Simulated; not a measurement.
# RhSn2Li, r2SCAN: a self-consistent calculation at fixed positions

Program: an electronic-structure code (development build), plane waves with its own PAW datasets. The cell is a known structure type with other elements put in, then strained and with its atoms displaced. It was generated, and needn't be a real material.

## Input

Lengths are in Å, energies in eV and positions fractional. Keys for the starting density, mixing and convergence are left out.

```yaml
crystal:
  lattice:
    - [0.011989, 3.294965, 3.213916]
    - [3.230919, 0.025661, 3.200244]
    - [3.265022, 3.315396, -0.008442]
  atoms:
    - { symbol: Rh, position: [0.526684, 0.473744, 0.497495] }
    - { symbol: Sn, position: [0.197965, 0.250814, 0.304604] }
    - { symbol: Sn, position: [0.754633, 0.711779, 0.782583] }
    - { symbol: Li, position: [0.024439, 0.976658, 0.034947] }
kpoints:
  mp_grid: { grid: [5, 5, 5], shift: [0.0, 0.5, 0.5] }
magnetization:
  spin_polarized: false
scf:
  occupations: { method: fermi_dirac }
  lower_state_search: "off"
hamiltonian:
  pseudopotentials: { kind: paw }
  xc: r2scan
basis:
  ecutwfc: 500
```

## Result

- Free energy: -18698.8279 eV per cell, -4674.7070 eV per atom (its zero depends on the PAW datasets)
- Energy extrapolated to zero smearing: -18698.8047 eV per cell
- Valence electrons: 48
- k-points at the start of the run: 63
- Spin: not polarised

Electrons near each atom are the smooth valence density's integral over a sphere (radii in Å: Rh 1.40, Sn 1.40, Li 1.40). The spheres may overlap, only waves up to 11 Å⁻¹ are summed, and the values aren't ionic charges.

| Atom | Electrons |
|---|---|
| Rh 1 | 16.40 |
| Sn 2 | 12.40 |
| Sn 3 | 12.36 |
| Li 4 | 2.89 |

Long-wave Fourier components of the smooth valence density, as its integral over the cell times exp(-iG·r), in electrons:

| h k l | d, Å | Re | Im |
|---|---|---|---|
| 0 0 1 | 3.775 | -11.9 | -0.32 |
| 1 1 1 | 3.761 | -10.4 | -0.65 |
| 1 0 0 | 3.744 | -7.04 | 2.31 |
| 0 1 0 | 3.722 | -12.7 | -2.05 |
| 1 0 1 | 3.292 | -4.10 | -0.30 |
| 0 1 1 | 3.242 | -3.69 | 4.59 |
| 1 1 0 | 3.211 | -3.37 | -4.61 |
| 1 1 2 | 2.326 | 21.7 | -3.93 |
| 2 1 1 | 2.301 | 21.6 | -0.14 |
| 0 1 -1 | 2.297 | 20.9 | 6.48 |
| 1 -1 0 | 2.294 | 20.9 | -2.74 |
| 1 0 -1 | 2.289 | 20.4 | 3.51 |
| 1 2 1 | 2.274 | 21.4 | 2.61 |
| 1 0 2 | 1.986 | -5.62 | 0.23 |

This state isn't known to be the ground state.
